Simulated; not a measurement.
# O7Mg2P2, a composed functional: a self-consistent calculation at fixed positions

Program: an electronic-structure code (development build), plane waves with its own PAW datasets. The cell is a slab in vacuum. It was generated, and needn't be a real material.

## Input

Lengths are in Å, energies in eV and positions fractional. Keys for the starting density, mixing and convergence are left out.

```yaml
crystal:
  lattice:
    - [5.232573, 0.0, 0.0]
    - [-1.492557, 5.240945, 0.0]
    - [0.0, 0.0, 20.37790815]
  atoms:
    - { symbol: O, position: [0.057088, 0.045262, 0.48096436] }
    - { symbol: O, position: [0.497556, 0.168756, 0.53716456] }
    - { symbol: O, position: [0.933528, 0.624238, 0.42003365] }
    - { symbol: O, position: [0.629626, 0.931397, 0.41711838] }
    - { symbol: O, position: [0.162901, 0.46017, 0.54050208] }
    - { symbol: Mg, position: [0.420405, 0.813862, 0.5809818] }
    - { symbol: Mg, position: [0.809929, 0.411812, 0.58288162] }
    - { symbol: P, position: [0.286788, 0.276638, 0.50109881] }
    - { symbol: P, position: [0.827498, 0.819165, 0.45538175] }
    - { symbol: O, position: [0.430965, 0.427888, 0.43289926] }
    - { symbol: O, position: [0.678597, 0.677021, 0.52345445] }
kpoints:
  mp_grid: { grid: [4, 4, 1], shift: [0.0, 0.0, 0.0] }
magnetization:
  spin_polarized: false
scf:
  occupations: { method: fermi_dirac, width: 0.0977 }
  lower_state_search: "off"
hamiltonian:
  pseudopotentials: { kind: paw }
  xc: { exchange: b88, correlation: vwn5 }
efield:
  axis: 3
  dipole_correction: true
basis:
  ecutwfc: 420
```

## Result

- Free energy: -9461.3639 eV per cell, -860.1240 eV per atom (its zero depends on the PAW datasets)
- Energy extrapolated to zero smearing: -9461.2373 eV per cell
- Valence electrons: 72
- k-points at the start of the run: 10
- Spin: not polarised

Electrons near each atom are the smooth valence density's integral over a sphere (radii in Å: O 0.95, Mg 1.40, P 1.39). The spheres may overlap, only waves up to 11 Å⁻¹ are summed, and the values aren't ionic charges.

| Atom | Electrons |
|---|---|
| O 1 | 6.14 |
| O 2 | 5.93 |
| O 3 | 5.77 |
| O 4 | 5.71 |
| O 5 | 5.93 |
| Mg 6 | 9.00 |
| Mg 7 | 9.16 |
| P 8 | 8.78 |
| P 9 | 9.07 |
| O 10 | 5.56 |
| O 11 | 5.84 |

Long-wave Fourier components of the smooth valence density, as the integral over the cell of the density times exp(-iG·r), in electrons:

| h k l | d, Å | Re | Im |
|---|---|---|---|
| 0 0 1 | 20.378 | -65.9 | 2.93 |
| 0 0 2 | 10.189 | 49.6 | -5.06 |
| 0 0 3 | 6.793 | -27.9 | 6.21 |
| 0 1 0 | 5.241 | -6.93 | 4.18 |
| 0 0 4 | 5.095 | 6.54 | -6.64 |
| 0 1 1 | 5.076 | 7.84 | -5.79 |
| 0 1 -1 | 5.076 | 4.29 | -0.58 |
| 1 0 0 | 5.032 | -7.29 | 5.76 |
| 1 0 1 | 4.886 | 7.61 | -7.06 |
| 1 0 -1 | 4.886 | 5.22 | -2.16 |
| 0 1 2 | 4.660 | -6.80 | 5.22 |
| 0 1 -2 | 4.660 | -0.60 | -4.01 |
| 1 0 2 | 4.512 | -6.10 | 6.07 |
| 1 0 -2 | 4.512 | -1.98 | -2.85 |

This state isn't known to be the ground state.
